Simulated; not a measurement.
# Pt4In2Sr4, a composed functional: a self-consistent calculation at fixed positions

Program: an electronic-structure code (development build), plane waves with its own PAW datasets. The cell is a known structure type with other elements put in, at an estimated volume, with no exact symmetry. It was generated, and needn't be a real material.

## Input

Lengths are in Å, energies in eV and positions fractional. Keys for the starting density, mixing and convergence are left out.

```yaml
crystal:
  lattice:
    - [4.9032155, 2.92685932, -0.08118837]
    - [4.96252429, -3.02852696, 0.12270543]
    - [1.78495913, 0.25646126, -7.87567272]
  atoms:
    - { symbol: Pt, position: [0.28227, 0.997043, 0.976949] }
    - { symbol: Pt, position: [0.980832, 0.658881, 0.497394] }
    - { symbol: Pt, position: [0.709421, 0.96343, 0.017532] }
    - { symbol: Pt, position: [0.108353, 0.262281, 0.457533] }
    - { symbol: In, position: [0.081462, 0.854926, 0.751803] }
    - { symbol: In, position: [0.857054, 0.098957, 0.283536] }
    - { symbol: Sr, position: [0.468703, 0.246506, 0.60344] }
    - { symbol: Sr, position: [0.823495, 0.480975, 0.854597] }
    - { symbol: Sr, position: [0.531214, 0.75684, 0.343641] }
    - { symbol: Sr, position: [0.184901, 0.466936, 0.143493] }
kpoints:
  mp_grid: { grid: [4, 4, 3], shift: [0.5, 0.5, 0.0] }
magnetization:
  spin_polarized: false
scf:
  occupations: { method: fermi_dirac }
  lower_state_search: "off"
hamiltonian:
  pseudopotentials: { kind: paw }
  xc: { exchange: slater, correlation: lda }
basis:
  ecutwfc: 420
```

## Result

- Free energy: -73675.0322 eV per cell, -7367.5032 eV per atom (its zero depends on the PAW datasets)
- Energy extrapolated to zero smearing: -73674.9531 eV per cell
- Valence electrons: 138
- k-points at the start of the run: 24
- Spin: not polarised

Electrons near each atom are the smooth valence density's integral over a sphere (radii in Å: Pt 1.40, In 1.40, Sr 1.40). The spheres may overlap, only waves up to 11 Å⁻¹ are summed, and the values aren't ionic charges.

| Atom | Electrons |
|---|---|
| Pt 1 | 17.06 |
| Pt 2 | 17.60 |
| Pt 3 | 17.16 |
| Pt 4 | 17.67 |
| In 5 | 11.66 |
| In 6 | 11.67 |
| Sr 7 | 8.31 |
| Sr 8 | 8.16 |
| Sr 9 | 8.23 |
| Sr 10 | 8.25 |

Long-wave Fourier components of the smooth valence density, as its integral over the cell times exp(-iG·r), in electrons:

| h k l | d, Å | Re | Im |
|---|---|---|---|
| 0 0 1 | 7.869 | -3.06 | -5.77 |
| 0 1 0 | 5.138 | 21.7 | 1.18 |
| 1 0 0 | 4.980 | 27.2 | -4.94 |
| 1 1 0 | 4.813 | -19.5 | 5.19 |
| 1 0 1 | 4.576 | -14.2 | 6.60 |
| 1 1 1 | 4.574 | 5.35 | -0.34 |
| 0 1 1 | 4.419 | 18.9 | 5.62 |
| 0 1 -1 | 4.194 | 33.4 | 7.68 |
| 0 0 2 | 3.935 | 29.2 | 11.9 |
| 1 0 -1 | 3.917 | -24.8 | 3.89 |
| 1 1 -1 | 3.757 | 5.68 | -8.53 |
| 1 1 2 | 3.436 | -8.44 | -0.08 |
| 1 0 2 | 3.381 | -1.81 | 0.17 |
| 0 1 2 | 3.213 | 4.56 | 0.63 |

This state isn't known to be the ground state.
